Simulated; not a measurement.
# Se8P2Au6, r2SCAN: a self-consistent calculation at fixed positions

Program: an electronic-structure code (development build), plane waves with its own PAW datasets. The cell is a known structure type with other elements put in, at an estimated volume. It was generated, and needn't be a real material.

## Input

Lengths are in Å, energies in eV and positions fractional. Keys for the starting density, mixing and convergence are left out.

```yaml
crystal:
  lattice:
    - [7.62461, 0.0, 0.0]
    - [0.0, 6.604227, 0.0]
    - [0.0, 0.0, 6.32558]
  atoms:
    - { symbol: Se, position: [0.5, 0.35974, 0.13075] }
    - { symbol: Se, position: [0.0, 0.64026, 0.63075] }
    - { symbol: Se, position: [0.2565, 0.13423, 0.63259] }
    - { symbol: Se, position: [0.2435, 0.86577, 0.13259] }
    - { symbol: Se, position: [0.7435, 0.13423, 0.63259] }
    - { symbol: Se, position: [0.7565, 0.86577, 0.13259] }
    - { symbol: P, position: [0.5, 0.67035, 0.9906] }
    - { symbol: P, position: [0.0, 0.32965, 0.4906] }
    - { symbol: Au, position: [0.5, 0.35189, 0.49937] }
    - { symbol: Au, position: [0.0, 0.64811, 0.99937] }
    - { symbol: Se, position: [0.5, 0.68123, 0.65521] }
    - { symbol: Se, position: [0.0, 0.31877, 0.15521] }
    - { symbol: Au, position: [0.2536, 0.17207, 0.9864] }
    - { symbol: Au, position: [0.2464, 0.82793, 0.4864] }
    - { symbol: Au, position: [0.7464, 0.17207, 0.9864] }
    - { symbol: Au, position: [0.7536, 0.82793, 0.4864] }
kpoints:
  mp_grid: { grid: [3, 3, 3], shift: [0.0, 0.0, 0.0] }
magnetization:
  spin_polarized: false
scf:
  occupations: { method: fermi_dirac }
  lower_state_search: "off"
hamiltonian:
  pseudopotentials: { kind: paw }
  xc: r2scan
basis:
  ecutwfc: 500
```

## Result

- Free energy: -124315.3028 eV per cell, -7769.7064 eV per atom (its zero depends on the PAW datasets)
- Energy extrapolated to zero smearing: -124315.2444 eV per cell
- Valence electrons: 252
- k-points at the start of the run: 8
- Spin: not polarised

Electrons near each atom are the smooth valence density's integral over a sphere (radii in Å: Se 1.40, P 1.39, Au 1.40). The spheres may overlap, only waves up to 11 Å⁻¹ are summed, and the values aren't ionic charges.

| Atom | Electrons |
|---|---|
| Se 1 | 15.52 |
| Se 2 | 15.52 |
| Se 3 | 15.64 |
| Se 4 | 15.64 |
| Se 5 | 15.64 |
| Se 6 | 15.64 |
| P 7 | 4.80 |
| P 8 | 4.80 |
| Au 9 | 18.18 |
| Au 10 | 18.18 |
| Se 11 | 15.64 |
| Se 12 | 15.64 |
| Au 13 | 18.44 |
| Au 14 | 18.44 |
| Au 15 | 18.44 |
| Au 16 | 18.44 |

Long-wave Fourier components of the smooth valence density, as its integral over the cell times exp(-iG·r), in electrons:

| h k l | d, Å | Re | Im |
|---|---|---|---|
| 0 1 0 | 6.604 | 15.8 | 0.00 |
| 1 1 0 | 4.992 | 0.00 | 18.6 |
| 1 -1 0 | 4.992 | 0.00 | -18.6 |
| 1 0 1 | 4.868 | 21.5 | -4.57 |
| 1 0 -1 | 4.868 | 21.5 | 4.57 |
| 0 1 1 | 4.568 | -1.38 | -24.3 |
| 0 1 -1 | 4.568 | 1.38 | -24.3 |
| 1 1 1 | 3.919 | -9.12 | -3.89 |
| 1 1 -1 | 3.919 | -9.12 | 3.89 |
| 1 -1 1 | 3.919 | -9.12 | -3.89 |
| 1 -1 -1 | 3.919 | -9.12 | 3.89 |
| 2 0 0 | 3.812 | -22.6 | 0.00 |
| 0 2 0 | 3.302 | -62.2 | 0.00 |
| 2 1 0 | 3.302 | -95.5 | 0.00 |

This state isn't known to be the ground state.
